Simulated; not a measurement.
# B12O2, a composed functional: a self-consistent calculation at fixed positions

Program: an electronic-structure code (development build), plane waves with its own PAW datasets. The cell matches entry 1540089 of the Crystallography Open Database, at 1.026 times its volume per atom.

## Input

Lengths are in Å, energies in eV and positions fractional. Keys for the starting density, mixing and convergence are left out.

```yaml
crystal:
  lattice:
    - [2.71013178, 1.56469514, 4.1457149]
    - [-2.71013178, 1.56469514, 4.1457149]
    - [0.0, -3.12939027, 4.1457149]
  atoms:
    - { symbol: B, position: [0.0, 0.337, 0.0] }
    - { symbol: B, position: [0.0, 0.0, 0.337] }
    - { symbol: B, position: [0.337, 0.0, 0.0] }
    - { symbol: B, position: [0.0, 0.663, 0.0] }
    - { symbol: B, position: [0.663, 0.0, 0.0] }
    - { symbol: B, position: [0.0, 0.0, 0.663] }
    - { symbol: O, position: [0.625, 0.625, 0.625] }
    - { symbol: O, position: [0.375, 0.375, 0.375] }
    - { symbol: B, position: [0.79, 0.334, 0.79] }
    - { symbol: B, position: [0.79, 0.79, 0.334] }
    - { symbol: B, position: [0.334, 0.79, 0.79] }
    - { symbol: B, position: [0.21, 0.666, 0.21] }
    - { symbol: B, position: [0.666, 0.21, 0.21] }
    - { symbol: B, position: [0.21, 0.21, 0.666] }
kpoints:
  mp_grid: { grid: [4, 4, 4], shift: [0.5, 0.5, 0.5] }
magnetization:
  spin_polarized: false
scf:
  occupations: { method: fermi_dirac }
  lower_state_search: "off"
hamiltonian:
  pseudopotentials: { kind: paw }
  xc: { exchange: b88, correlation: lyp }
basis:
  ecutwfc: 420
```

## Result

- Free energy: -3018.8113 eV per cell, -215.6294 eV per atom (its zero depends on the PAW datasets)
- Energy extrapolated to zero smearing: -3018.8113 eV per cell
- Valence electrons: 48
- k-points at the start of the run: 10
- Spin: not polarised

Electrons near each atom are the smooth valence density's integral over a sphere (radii in Å: B 1.15, O 0.95). The spheres may overlap, only waves up to 11 Å⁻¹ are summed, and the values aren't ionic charges.

| Atom | Electrons |
|---|---|
| B 1 | 3.50 |
| B 2 | 3.50 |
| B 3 | 3.50 |
| B 4 | 3.50 |
| B 5 | 3.50 |
| B 6 | 3.50 |
| O 7 | 6.14 |
| O 8 | 6.14 |
| B 9 | 3.95 |
| B 10 | 3.95 |
| B 11 | 3.95 |
| B 12 | 3.95 |
| B 13 | 3.95 |
| B 14 | 3.95 |

Long-wave Fourier components of the smooth valence density, as its integral over the cell times exp(-iG·r), in electrons:

| h k l | d, Å | Re | Im |
|---|---|---|---|
| 0 0 1 | 4.392 | -0.84 | 0.00 |
| 0 1 0 | 4.392 | -0.84 | 0.00 |
| 1 0 0 | 4.392 | -0.84 | 0.00 |
| 1 1 1 | 4.146 | 10.6 | 0.00 |
| 1 1 0 | 3.747 | 1.83 | 0.00 |
| 0 1 1 | 3.747 | 1.83 | 0.00 |
| 1 0 1 | 3.747 | 1.83 | 0.00 |
| 0 1 -1 | 2.710 | 5.70 | 0.00 |
| 1 0 -1 | 2.710 | 5.70 | 0.00 |
| 1 -1 0 | 2.710 | 5.70 | 0.00 |
| 1 2 1 | 2.592 | -12.3 | 0.00 |
| 2 1 1 | 2.592 | -12.3 | 0.00 |
| 1 1 2 | 2.592 | -12.3 | 0.00 |
| 1 1 -1 | 2.306 | -9.85 | 0.00 |

This state isn't known to be the ground state.
